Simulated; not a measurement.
# Lu2Si2Au2, PBE: a self-consistent calculation at fixed positions

Program: an electronic-structure code (development build), plane waves with its own PAW datasets. The cell is disordered. It was generated, and needn't be a real material.

## Input

Lengths are in Å, energies in eV and positions fractional. Keys for the starting density, mixing and convergence are left out.

```yaml
crystal:
  lattice:
    - [4.73997, -0.951633, -0.387299]
    - [-1.062684, 6.396879, -1.073239]
    - [-0.392286, 0.697509, 4.312836]
  atoms:
    - { symbol: Lu, position: [0.582487, 0.222968, 0.928008] }
    - { symbol: Lu, position: [0.849591, 0.652488, 0.511388] }
    - { symbol: Si, position: [0.389133, 0.919366, 0.365708] }
    - { symbol: Si, position: [0.012822, 0.106796, 0.539874] }
    - { symbol: Au, position: [0.460006, 0.748343, 0.892258] }
    - { symbol: Au, position: [0.219956, 0.418098, 0.22193] }
kpoints:
  mp_grid: { grid: [4, 3, 4], shift: [0.0, 0.5, 0.0] }
magnetization:
  spin_polarized: false
scf:
  occupations: { method: fermi_dirac }
  lower_state_search: "off"
hamiltonian:
  pseudopotentials: { kind: paw }
  xc: pbe
basis:
  ecutwfc: 420
```

## Result

- Free energy: -57036.7252 eV per cell, -9506.1209 eV per atom (its zero depends on the PAW datasets)
- Energy extrapolated to zero smearing: -57036.6620 eV per cell
- Valence electrons: 96
- k-points at the start of the run: 26
- Spin: not polarised

Electrons near each atom are the smooth valence density's integral over a sphere (radii in Å: Lu 1.40, Si 1.40, Au 1.40). The spheres may overlap, only waves up to 11 Å⁻¹ are summed, and the values aren't ionic charges.

| Atom | Electrons |
|---|---|
| Lu 1 | 22.90 |
| Lu 2 | 22.88 |
| Si 3 | 3.39 |
| Si 4 | 3.21 |
| Au 5 | 18.00 |
| Au 6 | 17.95 |

Long-wave Fourier components of the smooth valence density, as the integral over the cell of the density times exp(-iG·r), in electrons:

| h k l | d, Å | Re | Im |
|---|---|---|---|
| 0 1 0 | 6.179 | -18.9 | 4.35 |
| 1 0 0 | 4.470 | -17.1 | 6.53 |
| 1 -1 0 | 4.404 | -5.36 | -5.52 |
| 0 0 1 | 4.292 | 8.67 | 3.88 |
| 0 1 -1 | 3.633 | 16.5 | -33.8 |
| 1 0 -1 | 3.474 | -19.1 | 4.67 |
| 0 1 1 | 3.426 | 2.43 | -11.0 |
| 1 -1 -1 | 3.351 | -29.3 | 24.9 |
| 1 1 0 | 3.148 | -15.9 | 12.4 |
| 0 2 0 | 3.089 | -27.2 | -12.3 |
| 1 -2 0 | 3.079 | -3.39 | -12.3 |
| 1 -1 1 | 2.856 | -6.47 | 5.58 |
| 1 0 1 | 2.819 | -44.6 | -23.2 |
| 1 1 -1 | 2.784 | 14.3 | -2.49 |

This state isn't known to be the ground state.
